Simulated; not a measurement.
# Si2NaPd2, a composed functional +U: a self-consistent calculation at fixed positions

Program: an electronic-structure code (development build), plane waves with its own PAW datasets. The cell is a known structure type with other elements put in, at an estimated volume. It was generated, and needn't be a real material.

## Input

Lengths are in Å, energies in eV and positions fractional. Keys for the starting density, mixing and convergence are left out.

```yaml
crystal:
  lattice:
    - [0.0, 4.24241307, 0.0]
    - [4.24241307, 0.0, 0.0]
    - [2.12120704, 2.12120704, -4.95098659]
  atoms:
    - { symbol: Si, position: [0.383, 0.383, 0.234] }
    - { symbol: Si, position: [0.617, 0.617, 0.766] }
    - { symbol: Na, position: [0.0, 0.0, 0.0] }
    - { symbol: Pd, position: [0.75, 0.25, 0.5] }
    - { symbol: Pd, position: [0.25, 0.75, 0.5] }
kpoints:
  mp_grid: { grid: [5, 5, 4], shift: [0.0, 0.0, 0.0] }
magnetization:
  spin_polarized: false
scf:
  occupations: { method: gaussian, width: 0.0897 }
  lower_state_search: "off"
hamiltonian:
  pseudopotentials: { kind: paw }
  xc: { exchange: { pbe: 0.71, slater: 0.29 }, correlation: lyp }
  hubbard:
    projectors: all-electron-ortho-atomic
    sites: [{ species: Pd, l: d, u_eff: 2.59 }]
basis:
  ecutwfc: 420
```

## Result

- Free energy: -16563.7146 eV per cell, -3312.7429 eV per atom (its zero depends on the PAW datasets)
- Energy extrapolated to zero smearing: -16563.7107 eV per cell
- Valence electrons: 53
- k-points at the start of the run: 33
- Spin: not polarised

Electrons near each atom are the smooth valence density's integral over a sphere (radii in Å: Si 1.40, Na 1.40, Pd 1.40). The spheres may overlap, only waves up to 11 Å⁻¹ are summed, and the values aren't ionic charges.

| Atom | Electrons |
|---|---|
| Si 1 | 3.47 |
| Si 2 | 3.47 |
| Na 3 | 8.31 |
| Pd 4 | 17.44 |
| Pd 5 | 17.44 |

Eigenvalues of the Hubbard occupation matrices (for one spin):

- Pd 4 4d: 0.93 0.93 0.93 0.94 0.97
- Pd 5 4d: 0.93 0.93 0.93 0.94 0.97

Long-wave Fourier components of the smooth valence density, as its integral over the cell times exp(-iG·r), in electrons:

| h k l | d, Å | Re | Im |
|---|---|---|---|
| 0 0 1 | 4.951 | -22.1 | 0.00 |
| 0 1 0 | 3.900 | 4.55 | 0.00 |
| 1 0 0 | 3.900 | 4.55 | 0.00 |
| 0 1 1 | 3.900 | 4.55 | 0.00 |
| 1 0 1 | 3.900 | 4.55 | 0.00 |
| 1 -1 0 | 3.000 | -14.6 | 0.00 |
| 1 1 1 | 3.000 | -14.6 | 0.00 |
| 0 1 -1 | 2.605 | 6.91 | 0.00 |
| 1 0 -1 | 2.605 | 6.91 | 0.00 |
| 0 1 2 | 2.605 | 6.91 | 0.00 |
| 1 0 2 | 2.605 | 6.91 | 0.00 |
| 1 1 0 | 2.566 | 26.6 | 0.00 |
| 1 -1 1 | 2.566 | 26.6 | 0.00 |
| 1 -1 -1 | 2.566 | 26.6 | 0.00 |

This state isn't known to be the ground state.
